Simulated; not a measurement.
# NaO2Cu, r2SCAN: a self-consistent calculation at fixed positions

Program: an electronic-structure code (development build), plane waves with its own PAW datasets. The cell is strained, with displaced atoms. It was generated, and needn't be a real material.

## Input

Lengths are in Å, energies in eV and positions fractional. Keys for the starting density, mixing and convergence are left out.

```yaml
crystal:
  lattice:
    - [0.000164, 2.655435, 0.067598]
    - [3.206576, -1.327528, -0.061231]
    - [-0.008926, 1.198695, -5.183861]
  atoms:
    - { symbol: Na, position: [0.446318, 0.494183, 0.465395] }
    - { symbol: O, position: [0.392406, 0.867634, 0.24915] }
    - { symbol: O, position: [0.68694, 0.139496, 0.754524] }
    - { symbol: Cu, position: [0.023971, 0.038482, 0.97671] }
kpoints:
  mp_grid: { grid: [7, 6, 4], shift: [0.0, 0.5, 0.5] }
magnetization:
  spin_polarized: false
scf:
  occupations: { method: fermi_dirac }
  lower_state_search: "off"
hamiltonian:
  pseudopotentials: { kind: paw }
  xc: r2scan
basis:
  ecutwfc: 500
```

## Result

- Free energy: -9255.1857 eV per cell, -2313.7964 eV per atom (its zero depends on the PAW datasets)
- Energy extrapolated to zero smearing: -9255.1835 eV per cell
- Valence electrons: 40
- k-points at the start of the run: 84
- Spin: not polarised

Electrons near each atom are the smooth valence density's integral over a sphere (radii in Å: Na 1.40, O 0.95, Cu 1.40). The spheres may overlap, only waves up to 11 Å⁻¹ are summed, and the values aren't ionic charges.

| Atom | Electrons |
|---|---|
| Na 1 | 8.90 |
| O 2 | 5.63 |
| O 3 | 5.71 |
| Cu 4 | 19.51 |

Long-wave Fourier components of the smooth valence density, as the integral over the cell of the density times exp(-iG·r), in electrons:

| h k l | d, Å | Re | Im |
|---|---|---|---|
| 0 0 1 | 5.213 | 9.29 | 0.74 |
| 0 1 0 | 3.207 | 13.6 | -3.91 |
| 0 1 1 | 2.740 | 26.3 | 0.09 |
| 0 1 -1 | 2.723 | 12.8 | -6.26 |
| 0 0 2 | 2.606 | 10.4 | 6.72 |
| 1 -1 0 | 2.413 | 11.3 | 4.68 |
| 1 0 0 | 2.410 | 2.65 | -2.79 |
| 1 0 1 | 2.364 | 12.0 | 4.62 |
| 1 -1 1 | 2.361 | 6.57 | 0.18 |
| 1 -1 -1 | 2.051 | 6.49 | -1.15 |
| 1 0 -1 | 2.046 | 21.3 | -3.91 |
| 0 1 2 | 2.029 | 2.80 | -1.68 |
| 0 1 -2 | 2.016 | 0.77 | -3.83 |
| 1 0 2 | 1.963 | 10.6 | -3.02 |

This state isn't known to be the ground state.
